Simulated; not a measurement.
# Mg4Pt2Si2, PBE: a self-consistent calculation at fixed positions

Program: an electronic-structure code (development build), plane waves with its own PAW datasets. The cell is strained, with displaced atoms. It was generated, and needn't be a real material.

## Input

Lengths are in Å, energies in eV and positions fractional. Keys for the starting density, mixing and convergence are left out.

```yaml
crystal:
  lattice:
    - [2.040489, 3.570858, -0.054741]
    - [-2.117771, 3.615477, 0.133989]
    - [-0.378968, 0.091873, 8.685951]
  atoms:
    - { symbol: Mg, position: [0.39767, 0.36075, 0.554362] }
    - { symbol: Mg, position: [0.50398, 0.752441, 0.039732] }
    - { symbol: Mg, position: [0.30161, 0.356404, 0.922634] }
    - { symbol: Mg, position: [0.64174, 0.785667, 0.38734] }
    - { symbol: Pt, position: [0.269016, 0.316851, 0.287209] }
    - { symbol: Pt, position: [0.607799, 0.757479, 0.728945] }
    - { symbol: Si, position: [0.061997, 0.954995, 0.26391] }
    - { symbol: Si, position: [0.088215, 0.988815, 0.731499] }
kpoints:
  mp_grid: { grid: [5, 5, 2], shift: [0.5, 0.0, 0.0] }
magnetization:
  spin_polarized: false
scf:
  occupations: { method: fermi_dirac }
  lower_state_search: "off"
hamiltonian:
  pseudopotentials: { kind: paw }
  xc: pbe
basis:
  ecutwfc: 420
```

## Result

- Free energy: -34009.3899 eV per cell, -4251.1737 eV per atom (its zero depends on the PAW datasets)
- Energy extrapolated to zero smearing: -34009.3553 eV per cell
- Valence electrons: 84
- k-points at the start of the run: 26
- Spin: not polarised

Electrons near each atom are the smooth valence density's integral over a sphere (radii in Å: Mg 1.40, Pt 1.40, Si 1.40). The spheres may overlap, only waves up to 11 Å⁻¹ are summed, and the values aren't ionic charges.

| Atom | Electrons |
|---|---|
| Mg 1 | 9.40 |
| Mg 2 | 9.14 |
| Mg 3 | 9.15 |
| Mg 4 | 10.16 |
| Pt 5 | 17.67 |
| Pt 6 | 17.60 |
| Si 7 | 4.20 |
| Si 8 | 4.95 |

Long-wave Fourier components of the smooth valence density, as the integral over the cell of the density times exp(-iG·r), in electrons:

| h k l | d, Å | Re | Im |
|---|---|---|---|
| 0 0 1 | 8.659 | -5.46 | -0.60 |
| 0 0 2 | 4.329 | -11.0 | 8.39 |
| 0 1 0 | 3.622 | -8.97 | 4.87 |
| 1 1 0 | 3.592 | -27.0 | -0.90 |
| 1 0 0 | 3.560 | -29.4 | -11.8 |
| 0 1 1 | 3.451 | -11.3 | 3.42 |
| 1 0 -1 | 3.372 | 11.5 | 2.02 |
| 1 1 1 | 3.342 | 10.1 | -1.63 |
| 1 1 -1 | 3.294 | -1.79 | -11.0 |
| 0 1 -1 | 3.242 | 10.6 | 2.44 |
| 1 0 1 | 3.219 | -8.45 | -10.3 |
| 0 1 2 | 2.906 | 0.65 | -3.40 |
| 0 0 3 | 2.886 | 17.4 | 0.53 |
| 1 0 -2 | 2.843 | -8.71 | -4.38 |

This state isn't known to be the ground state.
